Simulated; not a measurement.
# SnSe3Cu2Hg, r2SCAN: a self-consistent calculation at fixed positions

Program: an electronic-structure code (development build), plane waves with its own PAW datasets. The cell is a crystal's, with a point defect. It was generated, and needn't be a real material.

## Input

Lengths are in Å, energies in eV and positions fractional. Keys for the starting density, mixing and convergence are left out.

```yaml
crystal:
  lattice:
    - [0.003968, 5.97768, 0.039789]
    - [5.700797, 0.003968, 0.083084]
    - [2.771006, 2.951853, -5.367783]
  atoms:
    - { symbol: Sn, position: [0.501211, 0.526658, 0.986075] }
    - { symbol: Se, position: [0.38754, 0.382271, 0.725808] }
    - { symbol: Se, position: [0.588798, 0.12849, 0.284769] }
    - { symbol: Se, position: [0.144342, 0.599752, 0.263657] }
    - { symbol: Cu, position: [0.757555, 0.247489, 0.500164] }
    - { symbol: Cu, position: [0.24493, 0.775454, 0.508977] }
    - { symbol: Hg, position: [0.99216, 0.996954, 0.997742] }
kpoints:
  mp_grid: { grid: [4, 4, 4], shift: [0.0, 0.5, 0.0] }
magnetization:
  spin_polarized: false
scf:
  occupations: { method: fermi_dirac, width: 0.1258 }
  lower_state_search: "off"
hamiltonian:
  pseudopotentials: { kind: paw }
  xc: r2scan
total_charge: 1
basis:
  ecutwfc: 500
```

## Result

- Free energy: -49570.6491 eV per cell, -7081.5213 eV per atom (its zero depends on the PAW datasets)
- Energy extrapolated to zero smearing: -49570.5527 eV per cell
- Valence electrons: 119
- k-points at the start of the run: 32
- Spin: not polarised

Electrons near each atom are the smooth valence density's integral over a sphere (radii in Å: Sn 1.40, Se 1.40, Cu 1.40, Hg 1.40). The spheres may overlap, only waves up to 11 Å⁻¹ are summed, and the values aren't ionic charges.

| Atom | Electrons |
|---|---|
| Sn 1 | 12.26 |
| Se 2 | 15.05 |
| Se 3 | 15.06 |
| Se 4 | 15.16 |
| Cu 5 | 18.30 |
| Cu 6 | 18.26 |
| Hg 7 | 18.47 |

Long-wave Fourier components of the smooth valence density, as its integral over the cell times exp(-iG·r), in electrons:

| h k l | d, Å | Re | Im |
|---|---|---|---|
| 0 0 1 | 5.427 | -12.5 | -11.6 |
| 1 0 0 | 5.267 | -6.91 | -11.7 |
| 1 0 1 | 5.206 | 13.8 | -6.56 |
| 0 1 0 | 5.108 | -3.16 | -9.18 |
| 0 1 1 | 4.986 | 9.58 | -3.52 |
| 1 1 1 | 4.127 | 5.82 | 2.74 |
| 1 -1 0 | 4.122 | -19.0 | -0.05 |
| 1 1 0 | 3.335 | 51.0 | 31.2 |
| 1 -1 1 | 3.302 | 54.4 | 37.6 |
| 1 -1 -1 | 3.264 | 52.4 | -29.2 |
| 1 1 2 | 3.237 | 49.3 | -36.4 |
| 1 0 -1 | 3.114 | 1.27 | 7.83 |
| 0 1 -1 | 3.096 | -2.68 | 11.2 |
| 1 0 2 | 3.076 | 10.7 | 9.45 |

This state isn't known to be the ground state.
